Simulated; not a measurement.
# I7Au2Li2, r2SCAN: a self-consistent calculation at fixed positions

Program: an electronic-structure code (development build), plane waves with its own PAW datasets. The cell is a crystal's, with a point defect. It was generated, and needn't be a real material.

## Input

Lengths are in Å, energies in eV and positions fractional. Keys for the starting density, mixing and convergence are left out.

```yaml
crystal:
  lattice:
    - [11.287524, -0.003253, 6.046436]
    - [-0.014291, 4.277639, 0.024597]
    - [-3.758807, 0.046535, 6.212269]
  atoms:
    - { symbol: I, position: [0.121093, 0.995967, 0.274608] }
    - { symbol: I, position: [0.40622, 0.469948, 0.191241] }
    - { symbol: I, position: [0.866474, 0.020264, 0.707533] }
    - { symbol: I, position: [0.632607, 0.512904, 0.853239] }
    - { symbol: Au, position: [0.022431, 0.95715, 0.996825] }
    - { symbol: Au, position: [0.509726, 0.548986, 0.474328] }
    - { symbol: I, position: [0.345663, 0.783109, 0.672158] }
    - { symbol: I, position: [0.881567, 0.580416, 0.151858] }
    - { symbol: I, position: [0.625757, 0.152272, 0.359185] }
    - { symbol: Li, position: [0.00758, 0.537654, 0.505758] }
    - { symbol: Li, position: [0.482312, 0.989699, 0.995013] }
kpoints:
  mp_grid: { grid: [2, 4, 3], shift: [0.5, 0.5, 0.0] }
magnetization:
  spin_polarized: false
scf:
  occupations: { method: fermi_dirac }
  lower_state_search: "off"
hamiltonian:
  pseudopotentials: { kind: paw }
  xc: r2scan
total_charge: -2
basis:
  ecutwfc: 500
```

## Result

- Free energy: -79425.0810 eV per cell, -7220.4619 eV per atom (its zero depends on the PAW datasets)
- Energy extrapolated to zero smearing: -79425.0119 eV per cell
- Valence electrons: 165
- k-points at the start of the run: 12
- Spin: not polarised

Electrons near each atom are the smooth valence density's integral over a sphere (radii in Å: I 1.40, Au 1.40, Li 1.40). The spheres may overlap, only waves up to 11 Å⁻¹ are summed, and the values aren't ionic charges.

| Atom | Electrons |
|---|---|
| I 1 | 15.35 |
| I 2 | 15.34 |
| I 3 | 15.13 |
| I 4 | 15.15 |
| Au 5 | 18.07 |
| Au 6 | 18.11 |
| I 7 | 15.16 |
| I 8 | 15.21 |
| I 9 | 15.28 |
| Li 10 | 2.33 |
| Li 11 | 2.53 |

Long-wave Fourier components of the smooth valence density, as its integral over the cell times exp(-iG·r), in electrons:

| h k l | d, Å | Re | Im |
|---|---|---|---|
| 1 0 0 | 12.787 | -10.7 | 11.4 |
| 0 0 1 | 7.250 | 0.73 | -15.6 |
| 1 0 -1 | 6.454 | 40.6 | 6.66 |
| 2 0 0 | 6.394 | 36.9 | 6.48 |
| 1 0 1 | 6.170 | 20.6 | 0.82 |
| 2 0 -1 | 4.925 | 19.2 | 18.8 |
| 2 0 1 | 4.676 | -10.5 | -11.6 |
| 0 1 0 | 4.277 | -0.80 | 14.7 |
| 3 0 0 | 4.263 | 6.89 | 4.91 |
| 1 1 0 | 4.057 | 57.7 | -4.28 |
| 1 -1 0 | 4.056 | 31.8 | -14.2 |
| 3 0 -1 | 3.761 | 32.5 | -23.6 |
| 0 1 1 | 3.705 | -11.5 | 12.2 |
| 0 1 -1 | 3.663 | 15.5 | -5.42 |

This state isn't known to be the ground state.
